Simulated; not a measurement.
# Ni2ScGa, PBE: a self-consistent calculation at fixed positions

Program: an electronic-structure code (development build), plane waves with its own PAW datasets. The cell is a known structure type with other elements put in, at an estimated volume. It was generated, and needn't be a real material.

## Input

Lengths are in Å, energies in eV and positions fractional. Keys for the starting density, mixing and convergence are left out.

```yaml
crystal:
  lattice:
    - [0.0, 3.068545, 3.068545]
    - [3.068545, 0.0, 3.068545]
    - [3.068545, 3.068545, 0.0]
  atoms:
    - { symbol: Ni, position: [0.25, 0.25, 0.25], spin: 1.52, spin_axis: [0.0, 0.0, 1.0] }
    - { symbol: Ni, position: [0.75, 0.75, 0.75], spin: 1.52, spin_axis: [0.90112, 0.0, -0.43357] }
    - { symbol: Sc, position: [0.5, 0.5, 0.5] }
    - { symbol: Ga, position: [0.0, 0.0, 0.0] }
kpoints:
  mp_grid: { grid: [5, 5, 5], shift: [0.0, 0.0, 0.0] }
magnetization:
  noncollinear: true
  spin_orbit: false
scf:
  occupations: { method: fermi_dirac, width: 0.1301 }
hamiltonian:
  pseudopotentials: { kind: paw }
  xc: pbe
basis:
  ecutwfc: 420
```

## Result

The moments were held by a constraint that the input above leaves out: spin_locking {"lock_directions": true}.

- Free energy: -17600.5608 eV per cell, -4400.1402 eV per atom (its zero depends on the PAW datasets)
- Energy extrapolated to zero smearing: -17600.4793 eV per cell
- Valence electrons: 60
- k-points at the start of the run: 10
- Spin: spinor wavefunctions, with every site's spin moment under 0.01 μB

Electrons near each atom are the smooth valence density's integral over a sphere (radii in Å: Ni 1.38, Sc 1.40, Ga 1.40). The spheres may overlap, only waves up to 11 Å⁻¹ are summed, and the values aren't ionic charges.

| Atom | Electrons |
|---|---|
| Ni 1 | 17.60 |
| Ni 2 | 17.60 |
| Sc 3 | 9.76 |
| Ga 4 | 12.22 |

Long-wave Fourier components of the smooth valence density, as its integral over the cell times exp(-iG·r), in electrons:

| h k l | d, Å | Re | Im |
|---|---|---|---|
| 0 0 1 | 3.543 | 2.67 | 0.00 |
| 0 1 0 | 3.543 | 2.67 | 0.00 |
| 1 0 0 | 3.543 | 2.67 | 0.00 |
| 1 1 1 | 3.543 | 2.67 | 0.00 |
| 0 1 1 | 3.068 | -11.9 | 0.00 |
| 1 0 1 | 3.068 | -11.9 | 0.00 |
| 1 1 0 | 3.068 | -11.9 | 0.00 |
| 0 1 -1 | 2.170 | 34.2 | 0.00 |
| 1 0 -1 | 2.170 | 34.2 | 0.00 |
| 1 1 2 | 2.170 | 34.2 | 0.00 |
| 1 2 1 | 2.170 | 34.2 | 0.00 |
| 1 -1 0 | 2.170 | 34.2 | 0.00 |
| 2 1 1 | 2.170 | 34.2 | 0.00 |
| 0 1 2 | 1.850 | 2.86 | 0.00 |
